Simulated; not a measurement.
# Ag5S4PdCl2, PBE: a self-consistent calculation at fixed positions

Program: an electronic-structure code (development build), plane waves with its own PAW datasets. The cell is a known structure type with other elements put in, then strained and with its atoms displaced. It was generated, and needn't be a real material.

## Input

Lengths are in Å, energies in eV and positions fractional. Keys for the starting density, mixing and convergence are left out.

```yaml
crystal:
  lattice:
    - [-7.282583, -0.026175, -0.018879]
    - [0.015986, -1.4e-05, 6.121876]
    - [0.027642, 5.435807, 3.060925]
  atoms:
    - { symbol: Ag, position: [0.502207, 0.411529, 0.970069] }
    - { symbol: Ag, position: [0.787657, 0.687013, 0.401479] }
    - { symbol: Ag, position: [0.201168, 0.079771, 0.610798] }
    - { symbol: Ag, position: [0.212794, 0.688281, 0.363375] }
    - { symbol: Ag, position: [0.772042, 0.075955, 0.620871] }
    - { symbol: S, position: [0.990758, 0.397797, 0.704732] }
    - { symbol: S, position: [0.997273, 0.114328, 0.308396] }
    - { symbol: Pd, position: [0.004927, 0.454764, 0.99958] }
    - { symbol: S, position: [0.222998, 0.660432, 0.959671] }
    - { symbol: S, position: [0.783561, 0.628286, 0.01413] }
    - { symbol: Cl, position: [0.496192, 0.927124, 0.349088] }
    - { symbol: Cl, position: [0.499795, 0.264014, 0.682261] }
kpoints:
  mp_grid: { grid: [3, 4, 4], shift: [0.5, 0.0, 0.5] }
magnetization:
  spin_polarized: false
scf:
  occupations: { method: fermi_dirac }
  lower_state_search: "off"
hamiltonian:
  pseudopotentials: { kind: paw }
  xc: pbe
basis:
  ecutwfc: 420
```

## Result

- Free energy: -50690.1283 eV per cell, -4224.1774 eV per atom (its zero depends on the PAW datasets)
- Energy extrapolated to zero smearing: -50690.0610 eV per cell
- Valence electrons: 151
- k-points at the start of the run: 24
- Spin: not polarised

Electrons near each atom are the smooth valence density's integral over a sphere (radii in Å: Ag 1.40, S 1.32, Pd 1.40, Cl 1.28). The spheres may overlap, only waves up to 11 Å⁻¹ are summed, and the values aren't ionic charges.

| Atom | Electrons |
|---|---|
| Ag 1 | 18.05 |
| Ag 2 | 18.06 |
| Ag 3 | 18.14 |
| Ag 4 | 17.98 |
| Ag 5 | 18.05 |
| S 6 | 5.71 |
| S 7 | 5.76 |
| Pd 8 | 18.83 |
| S 9 | 5.86 |
| S 10 | 5.81 |
| Cl 11 | 6.23 |
| Cl 12 | 6.31 |

Long-wave Fourier components of the smooth valence density, as its integral over the cell times exp(-iG·r), in electrons:

| h k l | d, Å | Re | Im |
|---|---|---|---|
| 1 0 0 | 7.282 | 14.7 | 0.58 |
| 0 0 1 | 5.436 | -16.8 | 4.42 |
| 0 1 0 | 5.334 | -13.5 | 0.32 |
| 0 1 1 | 5.334 | -10.9 | -0.41 |
| 1 0 -1 | 4.371 | -4.60 | 1.12 |
| 1 0 1 | 4.341 | -10.0 | -5.85 |
| 1 -1 -1 | 4.320 | -5.62 | -10.1 |
| 1 -1 0 | 4.305 | -3.33 | -6.48 |
| 1 1 0 | 4.301 | -1.79 | 6.40 |
| 1 1 1 | 4.287 | -1.47 | 9.48 |
| 2 0 0 | 3.641 | -14.1 | -4.42 |
| 0 1 -1 | 3.119 | -66.7 | -25.1 |
| 0 1 2 | 3.118 | -61.0 | -31.1 |
| 0 2 1 | 3.061 | 13.7 | 57.8 |

This state isn't known to be the ground state.
